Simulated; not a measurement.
# K5S5Tm2, PBE: a self-consistent calculation at fixed positions

Program: an electronic-structure code (development build), plane waves with its own PAW datasets. The system is an isolated atom, molecule or cluster in a periodic box.

## Input

Lengths are in Å, energies in eV and positions fractional. Keys for the starting density, mixing and convergence are left out.

```yaml
crystal:
  lattice:
    - [13.857649, 0.0, 0.0]
    - [0.0, 17.156497, 0.0]
    - [0.0, 0.0, 17.760192]
  atoms:
    - { symbol: K, position: [0.454556119, 0.454294545, 0.538808102] }
    - { symbol: K, position: [0.550123255, 0.386255159, 0.730882915] }
    - { symbol: K, position: [0.371833496, 0.563816593, 0.722774619] }
    - { symbol: K, position: [0.344904912, 0.523907458, 0.338869632] }
    - { symbol: K, position: [0.627643327, 0.278586664, 0.549049762] }
    - { symbol: S, position: [0.477593692, 0.615106787, 0.454993819] }
    - { symbol: Tm, position: [0.644939157, 0.573009046, 0.394467365] }
    - { symbol: S, position: [0.655095088, 0.442044677, 0.462613126] }
    - { symbol: Tm, position: [0.566560246, 0.687282288, 0.572276573] }
    - { symbol: S, position: [0.584449299, 0.548263577, 0.64680494] }
    - { symbol: S, position: [0.399191448, 0.721413336, 0.640247948] }
    - { symbol: S, position: [0.563482108, 0.509465681, 0.269117085] }
kpoints:
  mp_grid: { grid: [1, 1, 1], shift: [0.0, 0.0, 0.0] }
magnetization:
  spin_polarized: false
scf:
  occupations: { method: fermi_dirac }
  lower_state_search: "off"
hamiltonian:
  pseudopotentials: { kind: paw }
  xc: pbe
basis:
  ecutwfc: 420
```

## Result

- Free energy: -38027.2516 eV per cell, -3168.9376 eV per atom (its zero depends on the PAW datasets)
- Energy extrapolated to zero smearing: -38026.6860 eV per cell
- Valence electrons: 121
- k-points at the start of the run: 1
- Spin: not polarised

Electrons near each atom are the smooth valence density's integral over a sphere (radii in Å: K 1.40, S 1.32, Tm 1.40). The spheres may overlap, only waves up to 11 Å⁻¹ are summed, and the values aren't ionic charges.

| Atom | Electrons |
|---|---|
| K 1 | 7.86 |
| K 2 | 7.81 |
| K 3 | 7.81 |
| K 4 | 7.79 |
| K 5 | 7.79 |
| S 6 | 5.28 |
| Tm 7 | 20.87 |
| S 8 | 5.20 |
| Tm 9 | 20.82 |
| S 10 | 5.17 |
| S 11 | 5.13 |
| S 12 | 5.09 |

Long-wave Fourier components of the smooth valence density, as its integral over the cell times exp(-iG·r), in electrons:

| h k l | d, Å | Re | Im |
|---|---|---|---|
| 0 0 1 | 17.760 | -81.7 | 11.0 |
| 0 1 0 | 17.157 | -84.9 | 29.0 |
| 1 0 0 | 13.858 | -92.2 | 25.9 |
| 0 1 1 | 12.339 | 52.0 | -20.7 |
| 0 1 -1 | 12.339 | 55.6 | -25.4 |
| 1 0 1 | 10.925 | 68.9 | -38.0 |
| 1 0 -1 | 10.925 | 55.3 | -10.7 |
| 1 1 0 | 10.780 | 62.6 | -40.2 |
| 1 -1 0 | 10.780 | 63.9 | 7.18 |
| 1 1 1 | 9.216 | -41.4 | 44.9 |
| 1 1 -1 | 9.216 | -31.6 | 26.1 |
| 1 -1 1 | 9.216 | -52.6 | -9.63 |
| 1 -1 -1 | 9.216 | -33.2 | -0.01 |
| 0 0 2 | 8.880 | 14.7 | -6.62 |

This state isn't known to be the ground state.
